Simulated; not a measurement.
# Nb6Pt2, PBE: a self-consistent calculation at fixed positions

Program: an electronic-structure code (development build), plane waves with its own PAW datasets. The cell is strained, with displaced atoms. It was generated, and needn't be a real material.

## Input

Lengths are in Å, energies in eV and positions fractional. Keys for the starting density, mixing and convergence are left out.

```yaml
crystal:
  lattice:
    - [5.271303, -0.070643, -0.160564]
    - [-0.070643, 5.160207, 0.122402]
    - [-0.160564, 0.122402, 5.053705]
  atoms:
    - { symbol: Nb, position: [0.241632, 0.005427, 0.506895] }
    - { symbol: Nb, position: [0.498329, 0.760395, 0.005637] }
    - { symbol: Nb, position: [0.757391, 0.003842, 0.499435] }
    - { symbol: Nb, position: [0.503558, 0.256573, 0.003608] }
    - { symbol: Nb, position: [0.996044, 0.491168, 0.748369] }
    - { symbol: Nb, position: [0.998301, 0.502506, 0.240999] }
    - { symbol: Pt, position: [0.003676, 0.000204, 0.004296] }
    - { symbol: Pt, position: [0.508613, 0.495149, 0.491968] }
kpoints:
  mp_grid: { grid: [4, 4, 4], shift: [0.5, 0.5, 0.0] }
magnetization:
  spin_polarized: false
scf:
  occupations: { method: fermi_dirac }
  lower_state_search: "off"
hamiltonian:
  pseudopotentials: { kind: paw }
  xc: pbe
basis:
  ecutwfc: 420
```

## Result

- Free energy: -52362.7297 eV per cell, -6545.3412 eV per atom (its zero depends on the PAW datasets)
- Energy extrapolated to zero smearing: -52362.5861 eV per cell
- Valence electrons: 114
- k-points at the start of the run: 32
- Spin: not polarised

Electrons near each atom are the smooth valence density's integral over a sphere (radii in Å: Nb 1.40, Pt 1.40). The spheres may overlap, only waves up to 11 Å⁻¹ are summed, and the values aren't ionic charges.

| Atom | Electrons |
|---|---|
| Nb 1 | 11.49 |
| Nb 2 | 11.51 |
| Nb 3 | 11.50 |
| Nb 4 | 11.53 |
| Nb 5 | 11.56 |
| Nb 6 | 11.56 |
| Pt 7 | 17.19 |
| Pt 8 | 17.16 |

Long-wave Fourier components of the smooth valence density, as the integral over the cell of the density times exp(-iG·r), in electrons:

| h k l | d, Å | Re | Im |
|---|---|---|---|
| 1 0 0 | 5.262 | 1.03 | 0.97 |
| 0 1 0 | 5.154 | 0.27 | -1.50 |
| 0 0 1 | 5.042 | 0.48 | -1.33 |
| 1 0 -1 | 3.757 | 8.13 | -1.73 |
| 1 -1 0 | 3.729 | 9.30 | -1.32 |
| 0 1 1 | 3.692 | 9.36 | 1.47 |
| 1 1 0 | 3.637 | 9.66 | -1.25 |
| 1 0 1 | 3.534 | 8.56 | -0.08 |
| 0 1 -1 | 3.523 | 7.87 | 0.24 |
| 1 -1 -1 | 3.115 | -1.45 | 1.47 |
| 1 1 -1 | 2.963 | -1.65 | 0.82 |
| 1 1 1 | 2.937 | -0.07 | -0.79 |
| 1 -1 1 | 2.893 | -1.39 | -0.19 |
| 2 0 0 | 2.631 | 30.7 | -1.25 |

This state isn't known to be the ground state.
